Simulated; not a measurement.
# Pd4Y2, PBE: a self-consistent calculation at fixed positions

Program: an electronic-structure code (development build), plane waves with its own PAW datasets. The cell is strained, with displaced atoms. It was generated, and needn't be a real material.

## Input

Lengths are in Å, energies in eV and positions fractional. Keys for the starting density, mixing and convergence are left out.

```yaml
crystal:
  lattice:
    - [-2.089257, 1.912348, 4.980277]
    - [4.151592, -0.05444, 0.011323]
    - [1.980377, 6.103731, -5.17596]
  atoms:
    - { symbol: Pd, position: [0.096644, 0.222129, 0.637612] }
    - { symbol: Pd, position: [0.68038, 0.320679, 0.140602] }
    - { symbol: Pd, position: [0.272056, 0.677977, 0.84903] }
    - { symbol: Pd, position: [0.865505, 0.784121, 0.342254] }
    - { symbol: "Y", position: [0.051207, 0.085802, 0.961646] }
    - { symbol: "Y", position: [0.516088, 0.094297, 0.472769] }
kpoints:
  mp_grid: { grid: [4, 5, 3], shift: [0.5, 0.5, 0.5] }
magnetization:
  spin_polarized: false
scf:
  occupations: { method: fermi_dirac }
  lower_state_search: "off"
hamiltonian:
  pseudopotentials: { kind: paw }
  xc: pbe
basis:
  ecutwfc: 420
```

## Result

- Free energy: -35589.3665 eV per cell, -5931.5611 eV per atom (its zero depends on the PAW datasets)
- Energy extrapolated to zero smearing: -35589.3004 eV per cell
- Valence electrons: 94
- k-points at the start of the run: 30
- Spin: not polarised

Electrons near each atom are the smooth valence density's integral over a sphere (radii in Å: Pd 1.40, Y 1.40). The spheres may overlap, only waves up to 11 Å⁻¹ are summed, and the values aren't ionic charges.

| Atom | Electrons |
|---|---|
| Pd 1 | 17.24 |
| Pd 2 | 17.14 |
| Pd 3 | 17.29 |
| Pd 4 | 17.16 |
| Y 5 | 8.90 |
| Y 6 | 8.64 |

Long-wave Fourier components of the smooth valence density, as its integral over the cell times exp(-iG·r), in electrons:

| h k l | d, Å | Re | Im |
|---|---|---|---|
| 0 0 1 | 7.565 | 0.25 | 0.03 |
| 1 0 -1 | 5.030 | -44.2 | -11.6 |
| 1 0 0 | 5.025 | 13.9 | -0.28 |
| 0 1 0 | 3.843 | 4.40 | -7.21 |
| 1 -1 -1 | 3.831 | 15.2 | 2.11 |
| 0 0 2 | 3.783 | -2.74 | 3.82 |
| 1 0 -2 | 3.667 | -12.7 | -3.93 |
| 1 0 1 | 3.660 | 30.1 | 3.17 |
| 1 -1 0 | 3.646 | 2.14 | -1.51 |
| 0 1 1 | 3.576 | -7.86 | 0.46 |
| 0 1 -1 | 3.294 | -11.3 | 1.47 |
| 1 -1 -2 | 3.227 | 0.64 | -0.89 |
| 1 -1 1 | 2.920 | -34.8 | -2.86 |
| 0 1 2 | 2.844 | -29.0 | -5.06 |

This state isn't known to be the ground state.
